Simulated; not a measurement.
# Cu11Pb3, PBEsol +U: a self-consistent calculation at fixed positions

Program: an electronic-structure code (development build), plane waves with its own PAW datasets. The cell is disordered. It was generated, and needn't be a real material.

## Input

Lengths are in Å, energies in eV and positions fractional. Keys for the starting density, mixing and convergence are left out.

```yaml
crystal:
  lattice:
    - [6.334075, 0.638562, 0.244693]
    - [-0.827978, 6.031664, -0.530044]
    - [-0.165048, 0.668112, 5.438367]
  atoms:
    - { symbol: Cu, position: [0.103644, 0.024952, 0.879277] }
    - { symbol: Cu, position: [0.867025, 0.525465, 0.524568] }
    - { symbol: Cu, position: [0.393858, 0.776014, 0.805503] }
    - { symbol: Cu, position: [0.381164, 0.542089, 0.447769] }
    - { symbol: Cu, position: [0.488148, 0.922304, 0.325467] }
    - { symbol: Pb, position: [0.445552, 0.179992, 0.67382] }
    - { symbol: Pb, position: [0.182568, 0.212808, 0.278035] }
    - { symbol: Cu, position: [0.115903, 0.430151, 0.849012] }
    - { symbol: Cu, position: [0.128771, 0.835307, 0.490274] }
    - { symbol: Cu, position: [0.82067, 0.317645, 0.13148] }
    - { symbol: Cu, position: [0.962864, 0.699446, 0.119868] }
    - { symbol: Pb, position: [0.837248, 0.106375, 0.538331] }
    - { symbol: Cu, position: [0.467637, 0.433033, 0.030598] }
    - { symbol: Cu, position: [0.713023, 0.963751, 0.957997] }
kpoints:
  mp_grid: { grid: [3, 3, 4], shift: [0.0, 0.0, 0.0] }
magnetization:
  spin_polarized: false
scf:
  occupations: { method: fermi_dirac }
  lower_state_search: "off"
hamiltonian:
  pseudopotentials: { kind: paw }
  xc: pbesol
  hubbard:
    projectors: all-electron-ortho-atomic
    sites: [{ species: Cu, l: d, u_eff: 1.25 }]
basis:
  ecutwfc: 420
```

## Result

- Free energy: -107730.3288 eV per cell, -7695.0235 eV per atom (its zero depends on the PAW datasets)
- Energy extrapolated to zero smearing: -107730.2642 eV per cell
- Valence electrons: 251
- k-points at the start of the run: 19
- Spin: not polarised

Electrons near each atom are the smooth valence density's integral over a sphere (radii in Å: Cu 1.40, Pb 1.40). The spheres may overlap, only waves up to 11 Å⁻¹ are summed, and the values aren't ionic charges.

| Atom | Electrons |
|---|---|
| Cu 1 | 18.90 |
| Cu 2 | 18.51 |
| Cu 3 | 18.69 |
| Cu 4 | 18.71 |
| Cu 5 | 18.64 |
| Pb 6 | 12.54 |
| Pb 7 | 12.55 |
| Cu 8 | 18.75 |
| Cu 9 | 18.92 |
| Cu 10 | 18.80 |
| Cu 11 | 18.54 |
| Pb 12 | 12.54 |
| Cu 13 | 18.68 |
| Cu 14 | 18.71 |

Eigenvalues of the Hubbard occupation matrices (for one spin):

- Cu 1 3d: 0.96 0.98 0.98 0.98 0.99
- Cu 2 3d: 0.97 0.98 0.98 0.99 0.99
- Cu 3 3d: 0.97 0.98 0.99 0.99 0.99
- Cu 4 3d: 0.96 0.98 0.99 0.99 0.99
- Cu 5 3d: 0.97 0.98 0.98 0.99 0.99
- Cu 8 3d: 0.97 0.98 0.98 0.98 0.99
- Cu 9 3d: 0.97 0.97 0.98 0.99 0.99
- Cu 10 3d: 0.96 0.97 0.99 0.99 0.99
- Cu 11 3d: 0.97 0.98 0.98 0.99 0.99
- Cu 13 3d: 0.96 0.98 0.99 0.99 0.99
- Cu 14 3d: 0.96 0.98 0.98 0.99 0.99

Long-wave Fourier components of the smooth valence density, as its integral over the cell times exp(-iG·r), in electrons:

| h k l | d, Å | Re | Im |
|---|---|---|---|
| 1 0 0 | 6.364 | 10.2 | -17.5 |
| 0 1 0 | 6.102 | -0.39 | 6.34 |
| 0 0 1 | 5.476 | 10.0 | 1.07 |
| 1 -1 0 | 4.495 | -18.3 | 8.14 |
| 1 1 0 | 4.319 | 9.94 | 0.89 |
| 1 0 1 | 4.197 | 23.3 | 15.1 |
| 0 1 1 | 4.157 | 0.92 | -5.09 |
| 1 0 -1 | 4.107 | -14.3 | 12.4 |
| 0 1 -1 | 3.999 | 4.46 | -24.2 |
| 1 -1 -1 | 3.498 | 30.2 | 12.3 |
| 1 1 1 | 3.464 | -5.06 | 16.0 |
| 1 -1 1 | 3.452 | 3.50 | 17.7 |
| 1 1 -1 | 3.323 | -6.49 | 8.01 |
| 2 0 0 | 3.182 | 24.5 | 26.0 |

This state isn't known to be the ground state.
